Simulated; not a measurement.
# O5Co2Nd2, PBE: a self-consistent calculation at fixed positions

Program: an electronic-structure code (development build), plane waves with its own PAW datasets. The cell is a crystal's, with a point defect. It was generated, and needn't be a real material.

## Input

Lengths are in Å, energies in eV and positions fractional. Keys for the starting density, mixing and convergence are left out.

```yaml
crystal:
  lattice:
    - [7.375788, -0.023392, 0.00089]
    - [-0.011696, 3.706418, -0.017209]
    - [0.000445, -0.017209, 3.688212]
  atoms:
    - { symbol: O, position: [0.246546, 0.475991, 0.001266] }
    - { symbol: O, position: [0.765753, 0.537018, 0.005719] }
    - { symbol: O, position: [0.49347, 0.468915, 0.554401] }
    - { symbol: O, position: [0.250355, 0.04439, 0.510949] }
    - { symbol: O, position: [0.743263, 0.000927, 0.504011] }
    - { symbol: Co, position: [0.258879, 0.509518, 0.502673] }
    - { symbol: Co, position: [0.70858, 0.512886, 0.448465] }
    - { symbol: Nd, position: [0.009019, 0.994915, 0.008361] }
    - { symbol: Nd, position: [0.477088, 0.007945, 0.963799] }
kpoints:
  mp_grid: { grid: [3, 5, 5], shift: [0.5, 0.0, 0.5] }
magnetization:
  spin_polarized: false
scf:
  occupations: { method: fermi_dirac }
  lower_state_search: "off"
hamiltonian:
  pseudopotentials: { kind: paw }
  xc: pbe
basis:
  ecutwfc: 420
```

## Result

- Free energy: -27751.8793 eV per cell, -3083.5421 eV per atom (its zero depends on the PAW datasets)
- Energy extrapolated to zero smearing: -27751.3268 eV per cell
- Valence electrons: 92
- k-points at the start of the run: 38
- Spin: not polarised

Electrons near each atom are the smooth valence density's integral over a sphere (radii in Å: O 0.95, Co 1.39, Nd 1.40). The spheres may overlap, only waves up to 11 Å⁻¹ are summed, and the values aren't ionic charges.

| Atom | Electrons |
|---|---|
| O 1 | 5.78 |
| O 2 | 5.76 |
| O 3 | 5.97 |
| O 4 | 5.81 |
| O 5 | 5.71 |
| Co 6 | 18.70 |
| Co 7 | 18.88 |
| Nd 8 | 11.52 |
| Nd 9 | 11.67 |

Long-wave Fourier components of the smooth valence density, as its integral over the cell times exp(-iG·r), in electrons:

| h k l | d, Å | Re | Im |
|---|---|---|---|
| 1 0 0 | 7.376 | -10.2 | -3.19 |
| 0 1 0 | 3.706 | -15.8 | -0.17 |
| 0 0 1 | 3.688 | -15.1 | -0.77 |
| 2 0 0 | 3.688 | -24.3 | -3.12 |
| 1 -1 0 | 3.320 | 11.4 | -1.85 |
| 1 1 0 | 3.303 | 4.57 | 0.77 |
| 1 0 1 | 3.299 | 14.2 | -2.77 |
| 1 0 -1 | 3.298 | 4.48 | 2.38 |
| 0 1 -1 | 2.627 | 20.6 | -3.14 |
| 2 -1 0 | 2.623 | 27.7 | 5.71 |
| 2 0 1 | 2.608 | 25.3 | 10.8 |
| 2 0 -1 | 2.607 | 30.0 | 0.67 |
| 2 1 0 | 2.606 | 28.3 | 2.61 |
| 0 1 1 | 2.602 | 21.9 | 4.16 |

This state isn't known to be the ground state.
